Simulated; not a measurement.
# N8Be4Si4, a composed functional: a self-consistent calculation at fixed positions

Program: an electronic-structure code (development build), plane waves with its own PAW datasets. The cell is a known structure type with other elements put in, at an estimated volume, with no exact symmetry. It was generated, and needn't be a real material.

## Input

Lengths are in Å, energies in eV and positions fractional. Keys for the starting density, mixing and convergence are left out.

```yaml
crystal:
  lattice:
    - [4.92865487, 0.26575336, -0.133472]
    - [0.30686872, 5.74746268, -0.14365849]
    - [-0.12534605, -0.11683678, 4.60154922]
  atoms:
    - { symbol: "N", position: [0.080914, 0.129232, 0.363326] }
    - { symbol: "N", position: [0.923423, 0.876604, 0.885061] }
    - { symbol: "N", position: [0.422018, 0.612244, 0.898638] }
    - { symbol: "N", position: [0.600001, 0.389054, 0.377353] }
    - { symbol: Be, position: [0.078734, 0.619589, 0.015553] }
    - { symbol: Be, position: [0.886433, 0.370913, 0.496672] }
    - { symbol: Be, position: [0.407462, 0.129759, 0.524905] }
    - { symbol: Be, position: [0.581807, 0.873193, 0.012781] }
    - { symbol: "N", position: [0.080271, 0.6382, 0.383468] }
    - { symbol: "N", position: [0.949678, 0.371607, 0.873216] }
    - { symbol: "N", position: [0.415348, 0.138037, 0.877284] }
    - { symbol: "N", position: [0.569052, 0.860306, 0.364437] }
    - { symbol: Si, position: [0.070478, 0.116659, 0.009796] }
    - { symbol: Si, position: [0.915442, 0.86475, 0.490232] }
    - { symbol: Si, position: [0.406672, 0.636505, 0.525761] }
    - { symbol: Si, position: [0.545391, 0.36423, 0.987745] }
kpoints:
  mp_grid: { grid: [4, 3, 4], shift: [0.5, 0.0, 0.0] }
magnetization:
  spin_polarized: false
scf:
  occupations: { method: fermi_dirac }
  lower_state_search: "off"
hamiltonian:
  pseudopotentials: { kind: paw }
  xc: { exchange: pbe, correlation: pbe }
basis:
  ecutwfc: 420
```

## Result

- Free energy: -6000.1069 eV per cell, -375.0067 eV per atom (its zero depends on the PAW datasets)
- Energy extrapolated to zero smearing: -6000.1069 eV per cell
- Valence electrons: 64
- k-points at the start of the run: 24
- Spin: not polarised

Electrons near each atom are the smooth valence density's integral over a sphere (radii in Å: N 1.02, Be 1.31, Si 1.40). The spheres may overlap, only waves up to 11 Å⁻¹ are summed, and the values aren't ionic charges.

| Atom | Electrons |
|---|---|
| N 1 | 5.32 |
| N 2 | 5.30 |
| N 3 | 5.45 |
| N 4 | 5.33 |
| Be 5 | 3.67 |
| Be 6 | 4.00 |
| Be 7 | 3.36 |
| Be 8 | 3.44 |
| N 9 | 5.49 |
| N 10 | 5.22 |
| N 11 | 5.44 |
| N 12 | 5.28 |
| Si 13 | 6.24 |
| Si 14 | 5.82 |
| Si 15 | 5.71 |
| Si 16 | 6.24 |

Long-wave Fourier components of the smooth valence density, as the integral over the cell of the density times exp(-iG·r), in electrons:

| h k l | d, Å | Re | Im |
|---|---|---|---|
| 0 1 0 | 5.718 | -0.69 | 0.20 |
| 1 0 0 | 4.903 | 0.49 | -1.01 |
| 0 0 1 | 4.593 | 0.89 | -0.75 |
| 1 1 0 | 3.932 | 2.24 | -0.32 |
| 0 1 -1 | 3.664 | -0.97 | -2.21 |
| 1 -1 0 | 3.543 | 2.72 | 0.16 |
| 0 1 1 | 3.503 | 1.64 | -3.04 |
| 1 0 -1 | 3.439 | -0.94 | -0.99 |
| 1 0 1 | 3.271 | 0.44 | -0.92 |
| 1 1 -1 | 3.099 | 1.24 | 1.49 |
| 1 1 1 | 2.886 | -1.99 | -0.04 |
| 0 2 0 | 2.859 | -1.19 | -0.08 |
| 1 -1 -1 | 2.816 | 1.37 | 0.61 |
| 1 -1 1 | 2.795 | 1.47 | 0.83 |

This state isn't known to be the ground state.
